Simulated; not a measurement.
# La2Ge4B2Li, r2SCAN: a self-consistent calculation at fixed positions

Program: an electronic-structure code (development build), plane waves with its own PAW datasets. The cell is a known structure type with other elements put in, at an estimated volume, with no exact symmetry. It was generated, and needn't be a real material.

## Input

Lengths are in Å, energies in eV and positions fractional. Keys for the starting density, mixing and convergence are left out.

```yaml
crystal:
  lattice:
    - [4.11778565, 0.0018441, -0.03387339]
    - [2.05420816, -10.4556427, -0.04718586]
    - [0.03570559, -0.01255062, -4.20111059]
  atoms:
    - { symbol: La, position: [0.168695, 0.66589, 0.00292] }
    - { symbol: La, position: [0.852845, 0.333026, 0.008404] }
    - { symbol: Ge, position: [0.045198, 0.900968, 0.459701] }
    - { symbol: Ge, position: [0.942978, 0.108518, 0.509605] }
    - { symbol: Ge, position: [0.419024, 0.114216, 0.988414] }
    - { symbol: Ge, position: [0.607723, 0.898109, 0.990685] }
    - { symbol: B, position: [0.265523, 0.424774, 0.516153] }
    - { symbol: B, position: [0.711721, 0.580873, 0.534354] }
    - { symbol: Li, position: [0.999867, 0.000277, 0.998664] }
kpoints:
  mp_grid: { grid: [5, 2, 4], shift: [0.0, 0.0, 0.0] }
magnetization:
  spin_polarized: false
scf:
  occupations: { method: fermi_dirac }
  lower_state_search: "off"
hamiltonian:
  pseudopotentials: { kind: paw }
  xc: r2scan
basis:
  ecutwfc: 500
```

## Result

- Free energy: -30255.9059 eV per cell, -3361.7673 eV per atom (its zero depends on the PAW datasets)
- Energy extrapolated to zero smearing: -30255.8103 eV per cell
- Valence electrons: 87
- k-points at the start of the run: 22
- Spin: not polarised

Electrons near each atom are the smooth valence density's integral over a sphere (radii in Å: La 1.40, Ge 1.40, B 1.15, Li 1.40). The spheres may overlap, only waves up to 11 Å⁻¹ are summed, and the values aren't ionic charges.

| Atom | Electrons |
|---|---|
| La 1 | 8.14 |
| La 2 | 8.19 |
| Ge 3 | 13.23 |
| Ge 4 | 13.19 |
| Ge 5 | 13.14 |
| Ge 6 | 13.17 |
| B 7 | 2.19 |
| B 8 | 2.19 |
| Li 9 | 4.12 |

Long-wave Fourier components of the smooth valence density, as its integral over the cell times exp(-iG·r), in electrons:

| h k l | d, Å | Re | Im |
|---|---|---|---|
| 0 1 0 | 10.456 | 30.2 | -1.41 |
| 0 2 0 | 5.228 | 8.97 | -0.92 |
| 0 0 1 | 4.201 | 11.1 | -0.45 |
| 1 0 0 | 4.040 | 10.8 | 1.85 |
| 1 1 0 | 4.039 | 5.41 | 2.44 |
| 0 1 1 | 3.906 | 1.53 | -0.96 |
| 0 1 -1 | 3.890 | -2.21 | 0.91 |
| 1 -1 0 | 3.547 | -0.22 | 2.03 |
| 1 2 0 | 3.544 | -8.82 | 2.90 |
| 0 3 0 | 3.486 | -5.63 | 1.94 |
| 0 2 1 | 3.284 | -1.65 | 0.30 |
| 0 2 -1 | 3.265 | -8.57 | 0.25 |
| 1 1 1 | 2.937 | -29.8 | -1.09 |
| 1 -2 0 | 2.936 | 9.09 | -0.64 |

This state isn't known to be the ground state.
